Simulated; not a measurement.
# Bi2O9SrTa2, PBE: a self-consistent calculation at fixed positions

Program: an electronic-structure code (development build), plane waves with its own PAW datasets. The cell is strained, with displaced atoms. It was generated, and needn't be a real material.

## Input

Lengths are in Å, energies in eV and positions fractional. Keys for the starting density, mixing and convergence are left out.

```yaml
crystal:
  lattice:
    - [-2.06756404, 1.91336914, 12.77939533]
    - [1.8793522, -2.05204194, 12.77165768]
    - [2.05443659, 2.03891449, -12.80105502]
  atoms:
    - { symbol: Bi, position: [0.2039525, 0.19997178, 0.99798978] }
    - { symbol: Bi, position: [0.79435722, 0.79664554, 0.9915271] }
    - { symbol: O, position: [0.50928742, 0.50073705, 0.00864385] }
    - { symbol: O, position: [0.33746926, 0.33250162, 0.97477464] }
    - { symbol: O, position: [0.67130267, 0.66182801, 0.03179088] }
    - { symbol: Sr, position: [0.00731489, 0.00521105, 0.00722854] }
    - { symbol: O, position: [0.76031576, 0.25258617, 0.51112958] }
    - { symbol: O, position: [0.23409185, 0.75306927, 0.49320011] }
    - { symbol: O, position: [0.54489579, 0.08131112, 0.47206481] }
    - { symbol: O, position: [0.06304814, 0.60461419, 0.51536718] }
    - { symbol: O, position: [0.42747929, 0.90466687, 0.48767348] }
    - { symbol: O, position: [0.93814506, 0.42487652, 0.5125899] }
    - { symbol: Ta, position: [0.39727955, 0.43244855, 0.01314208] }
    - { symbol: Ta, position: [0.55319663, 0.60451691, 0.98599641] }
kpoints:
  mp_grid: { grid: [5, 5, 6], shift: [0.0, 0.0, 0.0] }
magnetization:
  spin_polarized: false
scf:
  occupations: { method: cold, width: 0.0212 }
  lower_state_search: "off"
hamiltonian:
  pseudopotentials: { kind: paw }
  xc: pbe
basis:
  ecutwfc: 420
```

## Result

- Free energy: -53314.8575 eV per cell, -3808.2041 eV per atom (its zero depends on the PAW datasets)
- Energy extrapolated to zero smearing: -53314.8575 eV per cell
- Valence electrons: 120
- k-points at the start of the run: 76
- Spin: not polarised

Electrons near each atom are the smooth valence density's integral over a sphere (radii in Å: Bi 1.40, O 0.95, Sr 1.40, Ta 1.40). The spheres may overlap, only waves up to 11 Å⁻¹ are summed, and the values aren't ionic charges.

| Atom | Electrons |
|---|---|
| Bi 1 | 12.57 |
| Bi 2 | 12.52 |
| O 3 | 5.65 |
| O 4 | 6.11 |
| O 5 | 5.89 |
| Sr 6 | 8.03 |
| O 7 | 5.64 |
| O 8 | 5.65 |
| O 9 | 5.81 |
| O 10 | 5.80 |
| O 11 | 5.81 |
| O 12 | 5.76 |
| Ta 13 | 13.13 |
| Ta 14 | 12.64 |

Long-wave Fourier components of the smooth valence density, as the integral over the cell of the density times exp(-iG·r), in electrons:

| h k l | d, Å | Re | Im |
|---|---|---|---|
| 1 1 -1 | 12.774 | 0.85 | 0.16 |
| 2 2 -2 | 6.387 | 3.84 | -1.71 |
| 3 3 -3 | 4.258 | -22.2 | -2.94 |
| 0 1 -1 | 3.912 | -13.2 | 1.71 |
| 1 0 0 | 3.899 | -12.4 | -2.91 |
| 1 0 -1 | 3.896 | -14.0 | -3.39 |
| 0 1 0 | 3.879 | -12.5 | 2.66 |
| 1 2 -2 | 3.600 | -1.22 | 0.49 |
| 2 1 -2 | 3.591 | -2.84 | 0.64 |
| 2 1 -1 | 3.570 | -4.39 | -0.29 |
| 1 2 -1 | 3.551 | -2.75 | 0.03 |
| 4 4 -4 | 3.193 | -9.05 | 0.17 |
| 2 3 -3 | 3.143 | 30.4 | -2.35 |
| 3 2 -3 | 3.139 | 28.0 | 2.24 |

This state isn't known to be the ground state.
